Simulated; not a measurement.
# NaRhRb2F6, PBE: a self-consistent calculation at fixed positions

Program: an electronic-structure code (development build), plane waves with its own PAW datasets. The cell is strained, with displaced atoms. It was generated, and needn't be a real material.

## Input

Lengths are in Å, energies in eV and positions fractional. Keys for the starting density, mixing and convergence are left out.

```yaml
crystal:
  lattice:
    - [0.063839, 4.0844, 4.127805]
    - [4.523516, -0.178602, 4.370247]
    - [4.251504, 4.054829, 0.093409]
  atoms:
    - { symbol: Na, position: [0.519555, 0.499634, 0.513486] }
    - { symbol: Rh, position: [0.99708, 0.01454, 0.994552] }
    - { symbol: Rb, position: [0.236326, 0.231411, 0.278032] }
    - { symbol: Rb, position: [0.754229, 0.769117, 0.721293] }
    - { symbol: F, position: [0.798703, 0.24615, 0.227155] }
    - { symbol: F, position: [0.253834, 0.789166, 0.179731] }
    - { symbol: F, position: [0.209482, 0.81325, 0.748883] }
    - { symbol: F, position: [0.759098, 0.224554, 0.786785] }
    - { symbol: F, position: [0.234463, 0.219988, 0.768376] }
    - { symbol: F, position: [0.76732, 0.792202, 0.217147] }
kpoints:
  mp_grid: { grid: [4, 4, 4], shift: [0.5, 0.5, 0.5] }
magnetization:
  spin_polarized: false
scf:
  occupations: { method: fermi_dirac }
  lower_state_search: "off"
hamiltonian:
  pseudopotentials: { kind: paw }
  xc: pbe
basis:
  ecutwfc: 420
```

## Result

- Free energy: -19280.1255 eV per cell, -1928.0125 eV per atom (its zero depends on the PAW datasets)
- Energy extrapolated to zero smearing: -19280.1254 eV per cell
- Valence electrons: 86
- k-points at the start of the run: 32
- Spin: not polarised

Electrons near each atom are the smooth valence density's integral over a sphere (radii in Å: Na 1.40, Rh 1.40, Rb 1.40, F 0.96). The spheres may overlap, only waves up to 11 Å⁻¹ are summed, and the values aren't ionic charges.

| Atom | Electrons |
|---|---|
| Na 1 | 8.37 |
| Rh 2 | 17.43 |
| Rb 3 | 7.49 |
| Rb 4 | 7.48 |
| F 5 | 6.71 |
| F 6 | 6.78 |
| F 7 | 6.73 |
| F 8 | 6.79 |
| F 9 | 6.78 |
| F 10 | 6.76 |

Long-wave Fourier components of the smooth valence density, as its integral over the cell times exp(-iG·r), in electrons:

| h k l | d, Å | Re | Im |
|---|---|---|---|
| 0 1 0 | 5.155 | 16.1 | -2.06 |
| 1 1 1 | 4.873 | 10.4 | 1.07 |
| 1 0 0 | 4.781 | 11.9 | 1.13 |
| 0 0 1 | 4.742 | 10.9 | 1.66 |
| 0 1 1 | 4.342 | 21.7 | 0.85 |
| 1 1 0 | 4.191 | 21.5 | -5.30 |
| 1 0 1 | 4.154 | 21.6 | -0.87 |
| 1 2 1 | 3.139 | 16.6 | 1.12 |
| 1 -1 0 | 3.074 | 16.4 | -0.64 |
| 0 1 -1 | 3.000 | 16.0 | -1.33 |
| 1 1 2 | 2.933 | 15.1 | -1.72 |
| 1 0 -1 | 2.905 | 14.2 | -0.13 |
| 2 1 1 | 2.903 | 13.6 | -3.30 |
| 0 2 1 | 2.703 | 1.86 | 0.41 |

This state isn't known to be the ground state.
